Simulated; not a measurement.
# SnSe3SRe2Ga, PBE: a self-consistent calculation at fixed positions

Program: an electronic-structure code (development build), plane waves with its own PAW datasets. The cell is a crystal's, with a point defect. It was generated, and needn't be a real material.

## Input

Lengths are in Å, energies in eV and positions fractional. Keys for the starting density, mixing and convergence are left out.

```yaml
crystal:
  lattice:
    - [-0.090522, 5.937168, -0.091958]
    - [5.691584, -0.090522, -0.088677]
    - [2.887384, 3.01339, -5.76874]
  atoms:
    - { symbol: Sn, position: [0.511534, 0.508581, 0.005583] }
    - { symbol: Se, position: [0.387945, 0.402878, 0.706487] }
    - { symbol: S, position: [0.613144, 0.132362, 0.273798] }
    - { symbol: Se, position: [0.901527, 0.891349, 0.70002] }
    - { symbol: Se, position: [0.130076, 0.609179, 0.268869] }
    - { symbol: Re, position: [0.755118, 0.250186, 0.493846], spin: 2, spin_axis: [-0.0466, 0.77264, 0.63313] }
    - { symbol: Re, position: [0.274055, 0.740379, 0.485235], spin: 2, spin_axis: [0.25319, 0.77817, 0.57476] }
    - { symbol: Ga, position: [0.994385, 0.959686, 0.011536] }
kpoints:
  mp_grid: { grid: [4, 4, 3], shift: [0.0, 0.0, 0.5] }
magnetization:
  noncollinear: true
  spin_orbit: false
scf:
  occupations: { method: fermi_dirac, width: 0.0964 }
hamiltonian:
  pseudopotentials: { kind: paw }
  xc: pbe
basis:
  ecutwfc: 420
```

## Result

- Free energy: -48849.0560 eV per cell, -6106.1320 eV per atom (its zero depends on the PAW datasets)
- Energy extrapolated to zero smearing: -48848.9853 eV per cell
- Valence electrons: 111
- k-points at the start of the run: 26
- Spin: spinor wavefunctions, with every site's spin moment under 0.01 μB

Electrons near each atom are the smooth valence density's integral over a sphere (radii in Å: Sn 1.40, Se 1.40, S 1.32, Re 1.40, Ga 1.40). The spheres may overlap, only waves up to 11 Å⁻¹ are summed, and the values aren't ionic charges.

| Atom | Electrons |
|---|---|
| Sn 1 | 12.36 |
| Se 2 | 15.34 |
| S 3 | 5.49 |
| Se 4 | 15.29 |
| Se 5 | 15.46 |
| Re 6 | 13.72 |
| Re 7 | 13.82 |
| Ga 8 | 11.82 |

Long-wave Fourier components of the smooth valence density, as its integral over the cell times exp(-iG·r), in electrons:

| h k l | d, Å | Re | Im |
|---|---|---|---|
| 0 0 1 | 5.674 | -12.5 | 5.45 |
| 1 0 1 | 5.328 | -6.56 | -3.95 |
| 1 0 0 | 5.190 | 5.27 | -6.68 |
| 0 1 1 | 5.150 | 6.49 | 8.88 |
| 0 1 0 | 5.021 | -9.27 | 9.50 |
| 1 -1 0 | 4.173 | 8.04 | 1.78 |
| 1 1 1 | 4.042 | -10.2 | -1.33 |
| 1 1 2 | 3.363 | 41.1 | -35.5 |
| 1 -1 -1 | 3.362 | 30.6 | -41.5 |
| 1 -1 1 | 3.361 | 32.2 | 32.2 |
| 1 0 2 | 3.237 | -3.41 | 7.60 |
| 1 1 0 | 3.225 | 40.2 | 36.6 |
| 0 1 2 | 3.197 | 6.59 | -5.17 |
| 1 0 -1 | 3.144 | 6.65 | 6.76 |

This state isn't known to be the ground state.
